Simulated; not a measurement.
# CdV3, LDA: a self-consistent calculation at fixed positions

Program: an electronic-structure code (development build), plane waves with its own PAW datasets. The cell matches entry 1524556 of the Crystallography Open Database, at 1.049 times its volume per atom.

## Input

Lengths are in Å, energies in eV and positions fractional. Keys for the starting density, mixing and convergence are left out.

```yaml
crystal:
  lattice:
    - [5.022757, 0.0, 0.0]
    - [0.0, 5.022757, 0.0]
    - [0.0, 0.0, 5.022757]
  atoms:
    - { symbol: Cd, position: [0.0, 0.0, 0.0] }
    - { symbol: V, position: [0.5, 0.0, 0.5] }
    - { symbol: V, position: [0.0, 0.5, 0.5] }
    - { symbol: V, position: [0.5, 0.5, 0.0] }
kpoints:
  mp_grid: { grid: [4, 4, 4], shift: [0.5, 0.5, 0.5] }
magnetization:
  spin_polarized: false
scf:
  occupations: { method: gaussian, width: 0.0256 }
  lower_state_search: "off"
hamiltonian:
  pseudopotentials: { kind: paw }
  xc: lda
basis:
  ecutwfc: 420
```

## Result

- Free energy: -16686.8427 eV per cell, -4171.7107 eV per atom (its zero depends on the PAW datasets)
- Energy extrapolated to zero smearing: -16686.8383 eV per cell
- Valence electrons: 59
- k-points at the start of the run: 4
- Spin: not polarised

Electrons near each atom are the smooth valence density's integral over a sphere (radii in Å: Cd 1.40, V 1.40). The spheres may overlap, only waves up to 11 Å⁻¹ are summed, and the values aren't ionic charges.

| Atom | Electrons |
|---|---|
| Cd 1 | 18.53 |
| V 2 | 11.41 |
| V 3 | 11.41 |
| V 4 | 11.41 |

Long-wave Fourier components of the smooth valence density, as its integral over the cell times exp(-iG·r), in electrons:

| h k l | d, Å | Re | Im |
|---|---|---|---|
| 0 0 1 | 5.023 | 6.30 | 0.00 |
| 0 1 0 | 5.023 | 6.30 | 0.00 |
| 1 0 0 | 5.023 | 6.30 | 0.00 |
| 0 1 1 | 3.552 | 5.76 | 0.00 |
| 0 1 -1 | 3.552 | 5.76 | 0.00 |
| 1 0 1 | 3.552 | 5.76 | 0.00 |
| 1 0 -1 | 3.552 | 5.76 | 0.00 |
| 1 1 0 | 3.552 | 5.76 | 0.00 |
| 1 -1 0 | 3.552 | 5.76 | 0.00 |
| 1 1 1 | 2.900 | 37.1 | 0.00 |
| 1 1 -1 | 2.900 | 37.1 | 0.00 |
| 1 -1 1 | 2.900 | 37.1 | 0.00 |
| 1 -1 -1 | 2.900 | 37.1 | 0.00 |
| 0 0 2 | 2.511 | 33.2 | 0.00 |

This state isn't known to be the ground state.
